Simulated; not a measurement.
# B2Fe2Sm, r2SCAN: a self-consistent calculation at fixed positions

Program: an electronic-structure code (development build), plane waves with its own PAW datasets. The cell is a known structure type with other elements put in, then strained and with its atoms displaced. It was generated, and needn't be a real material.

## Input

Lengths are in Å, energies in eV and positions fractional. Keys for the starting density, mixing and convergence are left out.

```yaml
crystal:
  lattice:
    - [-0.017821, 3.697087, -0.00085]
    - [3.730279, -0.017821, -0.006091]
    - [1.864508, 1.840789, -5.014195]
  atoms:
    - { symbol: B, position: [0.394751, 0.384428, 0.241538] }
    - { symbol: B, position: [0.628887, 0.625611, 0.750976] }
    - { symbol: Fe, position: [0.768603, 0.248238, 0.490351] }
    - { symbol: Fe, position: [0.234665, 0.74723, 0.506476] }
    - { symbol: Sm, position: [0.998469, 0.01368, 0.999553] }
kpoints:
  mp_grid: { grid: [5, 5, 4], shift: [0.0, 0.5, 0.0] }
magnetization:
  spin_polarized: false
scf:
  occupations: { method: fermi_dirac }
  lower_state_search: standard
hamiltonian:
  pseudopotentials: { kind: paw }
  xc: r2scan
basis:
  ecutwfc: 500
```

## Result

- Free energy: -17537.1955 eV per cell, -3507.4391 eV per atom (its zero depends on the PAW datasets)
- Energy extrapolated to zero smearing: -17537.0315 eV per cell
- Valence electrons: 54
- k-points at the start of the run: 51
- Spin: not polarised

Electrons near each atom are the smooth valence density's integral over a sphere (radii in Å: B 1.15, Fe 1.40, Sm 1.40). The spheres may overlap, only waves up to 11 Å⁻¹ are summed, and the values aren't ionic charges.

| Atom | Electrons |
|---|---|
| B 1 | 2.62 |
| B 2 | 2.64 |
| Fe 3 | 15.87 |
| Fe 4 | 15.87 |
| Sm 5 | 13.70 |

Long-wave Fourier components of the smooth valence density, as its integral over the cell times exp(-iG·r), in electrons:

| h k l | d, Å | Re | Im |
|---|---|---|---|
| 0 0 1 | 5.011 | -15.6 | -0.24 |
| 0 1 1 | 3.500 | 6.28 | -0.84 |
| 0 1 0 | 3.492 | 7.31 | -0.78 |
| 1 0 1 | 3.469 | 6.15 | 0.25 |
| 1 0 0 | 3.468 | 10.0 | 0.26 |
| 1 -1 0 | 2.639 | -11.3 | 1.14 |
| 1 1 1 | 2.613 | -11.4 | -1.03 |
| 0 0 2 | 2.505 | 25.2 | 0.34 |
| 0 1 2 | 2.493 | 10.3 | -0.48 |
| 0 1 -1 | 2.484 | 9.31 | -0.69 |
| 1 0 2 | 2.479 | 8.39 | 0.07 |
| 1 0 -1 | 2.478 | 5.00 | -0.01 |
| 1 -1 -1 | 2.337 | 25.5 | -0.06 |
| 1 -1 1 | 2.333 | 25.6 | 0.35 |

This state isn't known to be the ground state.
